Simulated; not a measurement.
# CsCd, PBE: a self-consistent calculation at fixed positions

Program: an electronic-structure code (development build), plane waves with its own PAW datasets. The system is an isolated atom, molecule or cluster in a periodic box.

## Input

Lengths are in Å, energies in eV and positions fractional. Keys for the starting density, mixing and convergence are left out.

```yaml
crystal:
  lattice:
    - [7.067068, 0.0, 0.0]
    - [0.0, 9.165076, 0.0]
    - [0.0, 0.0, 9.508295]
  atoms:
    - { symbol: Cs, position: [0.324858, 0.654976, 0.996436] }
    - { symbol: Cd, position: [0.557477, 0.816675, 0.442009] }
kpoints:
  mp_grid: { grid: [1, 1, 1], shift: [0.0, 0.0, 0.0] }
magnetization:
  spin_polarized: false
scf:
  occupations: { method: fermi_dirac }
  lower_state_search: "off"
hamiltonian:
  pseudopotentials: { kind: paw }
  xc: pbe
basis:
  ecutwfc: 420
```

## Result

- Free energy: -13924.1705 eV per cell, -6962.0852 eV per atom (its zero depends on the PAW datasets)
- Energy extrapolated to zero smearing: -13924.0992 eV per cell
- Valence electrons: 29
- k-points at the start of the run: 1
- Spin: not polarised

Electrons near each atom are the smooth valence density's integral over a sphere (radii in Å: Cs 1.40, Cd 1.40). The spheres may overlap, only waves up to 11 Å⁻¹ are summed, and the values aren't ionic charges.

| Atom | Electrons |
|---|---|
| Cs 1 | 6.65 |
| Cd 2 | 18.60 |

Long-wave Fourier components of the smooth valence density, as its integral over the cell times exp(-iG·r), in electrons:

| h k l | d, Å | Re | Im |
|---|---|---|---|
| 0 0 1 | 9.508 | -10.0 | -6.65 |
| 0 1 0 | 9.165 | 3.38 | 23.6 |
| 1 0 0 | 7.067 | -20.3 | 0.43 |
| 0 1 1 | 6.599 | -4.91 | -12.6 |
| 0 1 -1 | 6.599 | -16.6 | -7.20 |
| 1 0 1 | 5.672 | 15.0 | -5.43 |
| 1 0 -1 | 5.672 | 10.3 | -17.1 |
| 1 1 0 | 5.596 | -6.31 | -11.7 |
| 1 -1 0 | 5.596 | -3.96 | 22.9 |
| 1 1 1 | 4.823 | 12.2 | 16.2 |
| 1 1 -1 | 4.823 | 20.8 | 7.55 |
| 1 -1 1 | 4.823 | 4.17 | -10.6 |
| 1 -1 -1 | 4.823 | -7.63 | -11.2 |
| 0 0 2 | 4.754 | 18.1 | 11.4 |

This state isn't known to be the ground state.
